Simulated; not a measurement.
# Mo2F6, PBE +U: a self-consistent calculation at fixed positions

Program: an electronic-structure code (development build), plane waves with its own PAW datasets. The cell is a known structure type with other elements put in, at an estimated volume. It was generated, and needn't be a real material.

## Input

Lengths are in Å, energies in eV and positions fractional. Keys for the starting density, mixing and convergence are left out.

```yaml
crystal:
  lattice:
    - [3.91666275, 0.0, 0.0]
    - [0.0, 3.91666275, 0.0]
    - [0.0, 0.0, 7.8333255]
  atoms:
    - { symbol: Mo, position: [0.0, 0.0, 0.0], spin: 2.0 }
    - { symbol: Mo, position: [0.0, 0.0, 0.5], spin: -2.0 }
    - { symbol: F, position: [0.5, 0.0, 0.0] }
    - { symbol: F, position: [0.5, 0.0, 0.5] }
    - { symbol: F, position: [0.0, 0.5, 0.0] }
    - { symbol: F, position: [0.0, 0.5, 0.5] }
    - { symbol: F, position: [0.0, 0.0, 0.25] }
    - { symbol: F, position: [0.0, 0.0, 0.75] }
kpoints:
  mp_grid: { grid: [5, 5, 3], shift: [0.5, 0.5, 0.0] }
magnetization:
  spin_polarized: true
scf:
  occupations: { method: fermi_dirac }
hamiltonian:
  pseudopotentials: { kind: paw }
  xc: pbe
  hubbard:
    sites: [{ species: Mo, l: d, u_eff: 0.69 }]
    projectors: all-electron-ortho-atomic
basis:
  ecutwfc: 420
```

## Result

- Free energy: -14761.1629 eV per cell, -1845.1454 eV per atom (its zero depends on the PAW datasets)
- Energy extrapolated to zero smearing: -14761.1587 eV per cell
- Valence electrons: 70
- k-points at the start of the run: 12
- Spin: collinear
- Total spin moment of the cell: about 0.0 μB

Electrons near each atom are the smooth valence density's integral over a sphere (radii in Å: Mo 1.40, F 0.96). The spheres may overlap, only waves up to 11 Å⁻¹ are summed, and the values aren't ionic charges. The spin moments are the program's own, from other spheres that don't overlap.

| Atom | Electrons | Spin moment, μB |
|---|---|---|
| Mo 1 | 13.33 | 1.51 |
| Mo 2 | 13.33 | -1.51 |
| F 3 | 6.83 | 0.09 |
| F 4 | 6.83 | -0.09 |
| F 5 | 6.83 | 0.09 |
| F 6 | 6.83 | -0.09 |
| F 7 | 6.82 | 0.00 |
| F 8 | 6.82 | 0.00 |

Long-wave Fourier components of the smooth valence density, as the integral over the cell of the density times exp(-iG·r), in electrons:

| h k l | d, Å | Re | Im |
|---|---|---|---|
| 0 0 2 | 3.917 | 31.1 | 0.00 |
| 0 1 0 | 3.917 | 31.1 | 0.00 |
| 1 0 0 | 3.917 | 31.1 | 0.00 |
| 0 1 2 | 2.769 | 3.66 | 0.00 |
| 0 1 -2 | 2.769 | 3.66 | 0.00 |
| 1 0 2 | 2.769 | 3.66 | 0.00 |
| 1 0 -2 | 2.769 | 3.66 | 0.00 |
| 1 1 0 | 2.769 | 3.64 | 0.00 |
| 1 -1 0 | 2.769 | 3.64 | 0.00 |
| 1 1 2 | 2.261 | -16.0 | 0.00 |
| 1 1 -2 | 2.261 | -16.0 | 0.00 |
| 1 -1 2 | 2.261 | -16.0 | 0.00 |
| 1 -1 -2 | 2.261 | -16.0 | 0.00 |
| 0 0 4 | 1.958 | 32.0 | 0.00 |

This state isn't known to be the ground state.
